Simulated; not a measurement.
# YTl, PBE: a self-consistent calculation at fixed positions

Program: an electronic-structure code (development build), plane waves with its own PAW datasets. The cell is a known structure type with other elements put in, at an estimated volume. It was generated, and needn't be a real material.

## Input

Lengths are in Å, energies in eV and positions fractional. Keys for the starting density, mixing and convergence are left out.

```yaml
crystal:
  lattice:
    - [3.714015, 0.0, 0.0]
    - [0.0, 3.714015, 0.0]
    - [0.0, 0.0, 3.714015]
  atoms:
    - { symbol: "Y", position: [0.0, 0.0, 0.0] }
    - { symbol: Tl, position: [0.5, 0.5, 0.5] }
kpoints:
  mp_grid: { grid: [5, 5, 5], shift: [0.5, 0.5, 0.5] }
magnetization:
  spin_polarized: false
scf:
  occupations: { method: fermi_dirac, width: 0.0589 }
  lower_state_search: "off"
hamiltonian:
  pseudopotentials: { kind: paw }
  xc: pbe
basis:
  ecutwfc: 420
```

## Result

- Free energy: -15293.5278 eV per cell, -7646.7639 eV per atom (its zero depends on the PAW datasets)
- Energy extrapolated to zero smearing: -15293.5191 eV per cell
- Valence electrons: 24
- k-points at the start of the run: 10
- Spin: not polarised

Electrons near each atom are the smooth valence density's integral over a sphere (radii in Å: Y 1.40, Tl 1.40). The spheres may overlap, only waves up to 11 Å⁻¹ are summed, and the values aren't ionic charges.

| Atom | Electrons |
|---|---|
| Y 1 | 8.88 |
| Tl 2 | 11.46 |

Long-wave Fourier components of the smooth valence density, as its integral over the cell times exp(-iG·r), in electrons:

| h k l | d, Å | Re | Im |
|---|---|---|---|
| 0 0 1 | 3.714 | -1.98 | 0.00 |
| 0 1 0 | 3.714 | -1.98 | 0.00 |
| 1 0 0 | 3.714 | -1.98 | 0.00 |
| 0 1 1 | 2.626 | 10.3 | 0.00 |
| 0 1 -1 | 2.626 | 10.3 | 0.00 |
| 1 0 1 | 2.626 | 10.3 | 0.00 |
| 1 0 -1 | 2.626 | 10.3 | 0.00 |
| 1 1 0 | 2.626 | 10.3 | 0.00 |
| 1 -1 0 | 2.626 | 10.3 | 0.00 |
| 1 1 1 | 2.144 | -0.95 | 0.00 |
| 1 1 -1 | 2.144 | -0.95 | 0.00 |
| 1 -1 1 | 2.144 | -0.95 | 0.00 |
| 1 -1 -1 | 2.144 | -0.95 | 0.00 |
| 0 0 2 | 1.857 | 5.71 | 0.00 |

This state isn't known to be the ground state.
